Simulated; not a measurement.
# KBiCs2Cl6, PBE: a self-consistent calculation at fixed positions

Program: an electronic-structure code (development build), plane waves with its own PAW datasets. The cell is a known structure type with other elements put in, at an estimated volume. It was generated, and needn't be a real material.

## Input

Lengths are in Å, energies in eV and positions fractional. Keys for the starting density, mixing and convergence are left out.

```yaml
crystal:
  lattice:
    - [0.0, 5.447927, 5.447927]
    - [5.447927, 0.0, 5.447927]
    - [5.447927, 5.447927, 0.0]
  atoms:
    - { symbol: K, position: [0.0, 0.0, 0.0] }
    - { symbol: Bi, position: [0.5, 0.5, 0.5] }
    - { symbol: Cs, position: [0.25, 0.25, 0.25] }
    - { symbol: Cs, position: [0.75, 0.75, 0.75] }
    - { symbol: Cl, position: [0.7477, 0.2523, 0.2523] }
    - { symbol: Cl, position: [0.2523, 0.7477, 0.2523] }
    - { symbol: Cl, position: [0.2523, 0.7477, 0.7477] }
    - { symbol: Cl, position: [0.7477, 0.2523, 0.7477] }
    - { symbol: Cl, position: [0.2523, 0.2523, 0.7477] }
    - { symbol: Cl, position: [0.7477, 0.7477, 0.2523] }
kpoints:
  mp_grid: { grid: [3, 3, 3], shift: [0.0, 0.0, 0.0] }
magnetization:
  spin_polarized: false
scf:
  occupations: { method: fermi_dirac }
  lower_state_search: "off"
hamiltonian:
  pseudopotentials: { kind: paw }
  xc: pbe
basis:
  ecutwfc: 420
```

## Result

- Free energy: -31768.7070 eV per cell, -3176.8707 eV per atom (its zero depends on the PAW datasets)
- Energy extrapolated to zero smearing: -31768.7070 eV per cell
- Valence electrons: 84
- k-points at the start of the run: 4
- Spin: not polarised

Electrons near each atom are the smooth valence density's integral over a sphere (radii in Å: K 1.40, Bi 1.40, Cs 1.40, Cl 1.28). The spheres may overlap, only waves up to 11 Å⁻¹ are summed, and the values aren't ionic charges.

| Atom | Electrons |
|---|---|
| K 1 | 8.01 |
| Bi 2 | 12.58 |
| Cs 3 | 6.67 |
| Cs 4 | 6.67 |
| Cl 5 | 6.23 |
| Cl 6 | 6.23 |
| Cl 7 | 6.23 |
| Cl 8 | 6.23 |
| Cl 9 | 6.23 |
| Cl 10 | 6.23 |

Long-wave Fourier components of the smooth valence density, as its integral over the cell times exp(-iG·r), in electrons:

| h k l | d, Å | Re | Im |
|---|---|---|---|
| 0 0 1 | 6.291 | -5.34 | 0.00 |
| 0 1 0 | 6.291 | -5.34 | 0.00 |
| 1 0 0 | 6.291 | -5.34 | 0.00 |
| 1 1 1 | 6.291 | -5.34 | 0.00 |
| 0 1 1 | 5.448 | 18.3 | 0.00 |
| 1 0 1 | 5.448 | 18.3 | 0.00 |
| 1 1 0 | 5.448 | 18.3 | 0.00 |
| 0 1 -1 | 3.852 | 15.3 | 0.00 |
| 1 0 -1 | 3.852 | 15.3 | 0.00 |
| 1 1 2 | 3.852 | 15.3 | 0.00 |
| 1 2 1 | 3.852 | 15.3 | 0.00 |
| 1 -1 0 | 3.852 | 15.3 | 0.00 |
| 2 1 1 | 3.852 | 15.3 | 0.00 |
| 0 1 2 | 3.285 | -2.93 | 0.00 |

This state isn't known to be the ground state.
